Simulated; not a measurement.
# Mn2O6La2, r2SCAN: a self-consistent calculation at fixed positions

Program: an electronic-structure code (development build), plane waves with its own PAW datasets. The cell is a known structure type with other elements put in, at an estimated volume. It was generated, and needn't be a real material.

## Input

Lengths are in Å, energies in eV and positions fractional. Keys for the starting density, mixing and convergence are left out.

```yaml
crystal:
  lattice:
    - [0.0, 4.06301192, 4.06301192]
    - [4.06301192, 0.0, 4.06301192]
    - [4.06301192, 4.06301192, 0.0]
  atoms:
    - { symbol: Mn, position: [0.0, 0.0, 0.0], spin: 4.0 }
    - { symbol: Mn, position: [0.5, 0.5, 0.5], spin: -4.0 }
    - { symbol: O, position: [0.75, 0.25, 0.25] }
    - { symbol: O, position: [0.25, 0.75, 0.75] }
    - { symbol: O, position: [0.25, 0.75, 0.25] }
    - { symbol: O, position: [0.75, 0.25, 0.75] }
    - { symbol: O, position: [0.25, 0.25, 0.75] }
    - { symbol: O, position: [0.75, 0.75, 0.25] }
    - { symbol: La, position: [0.25, 0.25, 0.25] }
    - { symbol: La, position: [0.75, 0.75, 0.75] }
kpoints:
  mp_grid: { grid: [4, 4, 4], shift: [0.0, 0.0, 0.0] }
magnetization:
  spin_polarized: true
scf:
  occupations: { method: fermi_dirac, width: 0.0147 }
hamiltonian:
  pseudopotentials: { kind: paw }
  xc: r2scan
basis:
  ecutwfc: 500
```

## Result

- Free energy: -23761.8818 eV per cell, -2376.1882 eV per atom (its zero depends on the PAW datasets)
- Energy extrapolated to zero smearing: -23761.8792 eV per cell
- Valence electrons: 88
- k-points at the start of the run: 8
- Spin: collinear
- Total spin moment of the cell: about -8.0 μB

Electrons near each atom are the smooth valence density's integral over a sphere (radii in Å: Mn 1.40, O 0.95, La 1.40). The spheres may overlap, only waves up to 11 Å⁻¹ are summed, and the values aren't ionic charges. The spin moments are the program's own, from other spheres that don't overlap.

| Atom | Electrons | Spin moment, μB |
|---|---|---|
| Mn 1 | 14.78 | -3.48 |
| Mn 2 | 14.78 | -3.48 |
| O 3 | 5.67 | -0.02 |
| O 4 | 5.67 | -0.02 |
| O 5 | 5.67 | -0.02 |
| O 6 | 5.67 | -0.02 |
| O 7 | 5.67 | -0.02 |
| O 8 | 5.67 | -0.02 |
| La 9 | 7.96 | -0.01 |
| La 10 | 7.96 | -0.01 |

Long-wave Fourier components of the smooth valence density, as its integral over the cell times exp(-iG·r), in electrons:

| h k l | d, Å | Re | Im |
|---|---|---|---|
| 0 1 1 | 4.063 | 22.4 | 0.00 |
| 1 0 1 | 4.063 | 22.4 | 0.00 |
| 1 1 0 | 4.063 | 22.4 | 0.00 |
| 0 1 -1 | 2.873 | 18.4 | 0.00 |
| 1 0 -1 | 2.873 | 18.4 | 0.00 |
| 1 1 2 | 2.873 | 18.4 | 0.00 |
| 1 2 1 | 2.873 | 18.4 | 0.00 |
| 1 -1 0 | 2.873 | 18.4 | 0.00 |
| 2 1 1 | 2.873 | 18.4 | 0.00 |
| 0 0 2 | 2.346 | -9.57 | 0.00 |
| 0 2 0 | 2.346 | -9.57 | 0.00 |
| 2 0 0 | 2.346 | -9.57 | 0.00 |
| 2 2 2 | 2.346 | -9.57 | 0.00 |
| 0 2 2 | 2.031 | 36.7 | 0.00 |

This state isn't known to be the ground state.
